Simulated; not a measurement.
# GeBaP2O8, r2SCAN: a self-consistent calculation at fixed positions

Program: an electronic-structure code (development build), plane waves with its own PAW datasets. The cell matches entry 1563126 of the Crystallography Open Database, at 1.037 times its volume per atom.

## Input

Lengths are in Å, energies in eV and positions fractional. Keys for the starting density, mixing and convergence are left out.

```yaml
crystal:
  lattice:
    - [4.03232054, 2.56892086, 0.0]
    - [4.03232054, -2.56892086, 0.0]
    - [0.67435628, 0.0, -7.77987688]
  atoms:
    - { symbol: Ge, position: [0.0, 0.0, 0.0] }
    - { symbol: Ba, position: [0.0, 0.0, 0.5] }
    - { symbol: P, position: [0.36962, 0.36962, 0.80495] }
    - { symbol: P, position: [0.63038, 0.63038, 0.19505] }
    - { symbol: O, position: [0.2314, 0.2314, 0.9527] }
    - { symbol: O, position: [0.7686, 0.7686, 0.0473] }
    - { symbol: O, position: [0.3175, 0.3175, 0.6172] }
    - { symbol: O, position: [0.6825, 0.6825, 0.3828] }
    - { symbol: O, position: [0.7288, 0.2294, 0.826] }
    - { symbol: O, position: [0.7706, 0.2712, 0.174] }
    - { symbol: O, position: [0.2712, 0.7706, 0.174] }
    - { symbol: O, position: [0.2294, 0.7288, 0.826] }
kpoints:
  mp_grid: { grid: [4, 4, 3], shift: [0.0, 0.0, 0.0] }
magnetization:
  spin_polarized: false
scf:
  occupations: { method: gaussian, width: 0.1261 }
  lower_state_search: "off"
hamiltonian:
  pseudopotentials: { kind: paw }
  xc: r2scan
basis:
  ecutwfc: 500
```

## Result

- Free energy: -16344.1244 eV per cell, -1362.0104 eV per atom (its zero depends on the PAW datasets)
- Energy extrapolated to zero smearing: -16344.1244 eV per cell
- Valence electrons: 82
- k-points at the start of the run: 17
- Spin: not polarised

Electrons near each atom are the smooth valence density's integral over a sphere (radii in Å: Ge 1.40, Ba 1.40, P 1.39, O 0.95). The spheres may overlap, only waves up to 11 Å⁻¹ are summed, and the values aren't ionic charges.

| Atom | Electrons |
|---|---|
| Ge 1 | 14.37 |
| Ba 2 | 7.31 |
| P 3 | 9.30 |
| P 4 | 9.30 |
| O 5 | 5.98 |
| O 6 | 5.98 |
| O 7 | 5.86 |
| O 8 | 5.86 |
| O 9 | 5.95 |
| O 10 | 5.95 |
| O 11 | 5.95 |
| O 12 | 5.95 |

Long-wave Fourier components of the smooth valence density, as its integral over the cell times exp(-iG·r), in electrons:

| h k l | d, Å | Re | Im |
|---|---|---|---|
| 0 0 1 | 7.780 | 20.6 | 0.00 |
| 0 1 0 | 4.329 | 9.82 | 0.00 |
| 1 0 0 | 4.329 | 9.82 | 0.00 |
| 1 1 0 | 4.017 | 18.5 | 0.00 |
| 0 0 2 | 3.890 | 9.68 | 0.00 |
| 0 1 1 | 3.860 | 21.3 | 0.00 |
| 1 0 1 | 3.860 | 21.3 | 0.00 |
| 0 1 -1 | 3.710 | -3.30 | 0.00 |
| 1 0 -1 | 3.710 | -3.30 | 0.00 |
| 1 1 1 | 3.702 | -3.08 | 0.00 |
| 1 1 -1 | 3.450 | 22.3 | 0.00 |
| 0 1 2 | 2.963 | 12.7 | 0.00 |
| 1 0 2 | 2.963 | 12.7 | 0.00 |
| 1 1 2 | 2.924 | -2.67 | 0.00 |

This state isn't known to be the ground state.
